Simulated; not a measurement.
# Gd4Ag8, PBE: a self-consistent calculation at fixed positions

Program: an electronic-structure code (development build), plane waves with its own PAW datasets. The cell is a known structure type with other elements put in, at an estimated volume. It was generated, and needn't be a real material.

## Input

Lengths are in Å, energies in eV and positions fractional. Keys for the starting density, mixing and convergence are left out.

```yaml
crystal:
  lattice:
    - [0.0, 7.35277488, 0.0]
    - [4.75467846, 0.0, 0.0]
    - [-4.75467846, 0.0, 8.3449046]
  atoms:
    - { symbol: Gd, position: [0.25, 0.54, 0.54] }
    - { symbol: Gd, position: [0.75, 0.54, 0.04] }
    - { symbol: Gd, position: [0.25, 0.46, 0.96] }
    - { symbol: Gd, position: [0.75, 0.46, 0.46] }
    - { symbol: Ag, position: [0.06, 0.17, 0.17] }
    - { symbol: Ag, position: [0.56, 0.17, 0.67] }
    - { symbol: Ag, position: [0.44, 0.17, 0.17] }
    - { symbol: Ag, position: [0.94, 0.17, 0.67] }
    - { symbol: Ag, position: [0.44, 0.83, 0.33] }
    - { symbol: Ag, position: [0.94, 0.83, 0.83] }
    - { symbol: Ag, position: [0.06, 0.83, 0.33] }
    - { symbol: Ag, position: [0.56, 0.83, 0.83] }
kpoints:
  mp_grid: { grid: [3, 4, 2], shift: [0.0, 0.0, 0.5] }
magnetization:
  spin_polarized: true
scf:
  occupations: { method: fermi_dirac, width: 0.0852 }
hamiltonian:
  pseudopotentials: { kind: paw }
  xc: pbe
basis:
  ecutwfc: 420
```

## Result

- Free energy: -98056.4093 eV per cell, -8171.3674 eV per atom (its zero depends on the PAW datasets)
- Energy extrapolated to zero smearing: -98056.2211 eV per cell
- Valence electrons: 224
- k-points at the start of the run: 12 (the crystal's symmetry wasn't imposed)
- Spin: collinear

Electrons near each atom are the smooth valence density's integral over a sphere (radii in Å: Gd 1.40, Ag 1.40). The spheres may overlap, only waves up to 11 Å⁻¹ are summed, and the values aren't ionic charges. The spin moments are the program's own, from other spheres that don't overlap.

| Atom | Electrons | Spin moment, μB |
|---|---|---|
| Gd 1 | 15.59 | 7.03 |
| Gd 2 | 15.59 | 7.03 |
| Gd 3 | 15.59 | 7.03 |
| Gd 4 | 15.59 | 7.03 |
| Ag 5 | 18.11 | 0.01 |
| Ag 6 | 18.11 | 0.01 |
| Ag 7 | 18.11 | 0.01 |
| Ag 8 | 18.11 | 0.01 |
| Ag 9 | 18.11 | 0.01 |
| Ag 10 | 18.11 | 0.01 |
| Ag 11 | 18.11 | 0.01 |
| Ag 12 | 18.11 | 0.01 |

Long-wave Fourier components of the smooth valence density, as the integral over the cell of the density times exp(-iG·r), in electrons:

| h k l | d, Å | Re | Im |
|---|---|---|---|
| 1 0 1 | 5.517 | -28.4 | 0.00 |
| 1 0 -1 | 5.517 | 28.4 | 0.00 |
| 0 0 2 | 4.173 | -19.5 | 0.00 |
| 0 1 0 | 4.131 | 8.27 | 0.00 |
| 0 1 -2 | 4.131 | 8.27 | 0.00 |
| 2 0 0 | 3.676 | 35.5 | 0.00 |
| 1 1 1 | 2.885 | -49.7 | 0.00 |
| 1 1 -3 | 2.885 | 49.7 | 0.00 |
| 1 -1 3 | 2.885 | -49.7 | 0.00 |
| 1 -1 -1 | 2.885 | 49.7 | 0.00 |
| 2 0 2 | 2.758 | -70.7 | 0.00 |
| 2 0 -2 | 2.758 | -70.7 | 0.00 |
| 2 1 0 | 2.746 | 70.2 | 0.00 |
| 2 1 -2 | 2.746 | 70.2 | 0.00 |

This state isn't known to be the ground state.
